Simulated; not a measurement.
# Bi2Cd2I2Se4, PBE: a self-consistent calculation at fixed positions

Program: an electronic-structure code (development build), plane waves with its own PAW datasets. The cell is strained, with displaced atoms. It was generated, and needn't be a real material.

## Input

Lengths are in Å, energies in eV and positions fractional. Keys for the starting density, mixing and convergence are left out.

```yaml
crystal:
  lattice:
    - [-0.000451, 4.218028, -0.000265]
    - [6.873875, -2.109749, 0.000694]
    - [0.156724, 0.000628, -10.255815]
  atoms:
    - { symbol: Bi, position: [0.300908, 0.583043, 0.294731] }
    - { symbol: Bi, position: [0.706, 0.432511, 0.66637] }
    - { symbol: Cd, position: [0.008264, 0.011131, 0.518584] }
    - { symbol: Cd, position: [0.950181, 0.987772, 0.012817] }
    - { symbol: I, position: [0.371054, 0.700704, 0.928532] }
    - { symbol: I, position: [0.586639, 0.278579, 0.069503] }
    - { symbol: Se, position: [0.931179, 0.840384, 0.248033] }
    - { symbol: Se, position: [0.09929, 0.17993, 0.722329] }
    - { symbol: Se, position: [0.335069, 0.707838, 0.568399] }
    - { symbol: Se, position: [0.663495, 0.287313, 0.443565] }
kpoints:
  mp_grid: { grid: [5, 3, 2], shift: [0.0, 0.5, 0.0] }
magnetization:
  spin_polarized: false
scf:
  occupations: { method: fermi_dirac }
  lower_state_search: "off"
hamiltonian:
  pseudopotentials: { kind: paw }
  xc: pbe
basis:
  ecutwfc: 420
```

## Result

- Free energy: -78207.7360 eV per cell, -7820.7736 eV per atom (its zero depends on the PAW datasets)
- Energy extrapolated to zero smearing: -78207.7354 eV per cell
- Valence electrons: 168
- k-points at the start of the run: 16
- Spin: not polarised

Electrons near each atom are the smooth valence density's integral over a sphere (radii in Å: Bi 1.40, Cd 1.40, I 1.40, Se 1.40). The spheres may overlap, only waves up to 11 Å⁻¹ are summed, and the values aren't ionic charges.

| Atom | Electrons |
|---|---|
| Bi 1 | 12.60 |
| Bi 2 | 12.79 |
| Cd 3 | 18.68 |
| Cd 4 | 18.62 |
| I 5 | 15.09 |
| I 6 | 15.09 |
| Se 7 | 15.02 |
| Se 8 | 15.12 |
| Se 9 | 14.93 |
| Se 10 | 15.08 |

Long-wave Fourier components of the smooth valence density, as its integral over the cell times exp(-iG·r), in electrons:

| h k l | d, Å | Re | Im |
|---|---|---|---|
| 0 0 1 | 10.256 | -12.6 | 0.42 |
| 0 1 0 | 6.873 | 13.1 | -0.29 |
| 0 1 1 | 5.750 | 20.2 | 4.07 |
| 0 1 -1 | 5.670 | -4.72 | 7.52 |
| 0 0 2 | 5.128 | 28.4 | -16.9 |
| 0 1 2 | 4.140 | 11.2 | -9.41 |
| 0 1 -2 | 4.080 | 34.0 | 1.73 |
| 1 -1 0 | 4.033 | 20.9 | 2.61 |
| 1 0 0 | 4.032 | 14.2 | -0.57 |
| 1 -1 -1 | 3.759 | 17.2 | 3.45 |
| 1 0 1 | 3.759 | 5.36 | 2.49 |
| 1 -1 1 | 3.747 | -4.97 | 3.93 |
| 1 0 -1 | 3.747 | -15.7 | 1.99 |
| 0 2 0 | 3.436 | -13.8 | -2.44 |

This state isn't known to be the ground state.
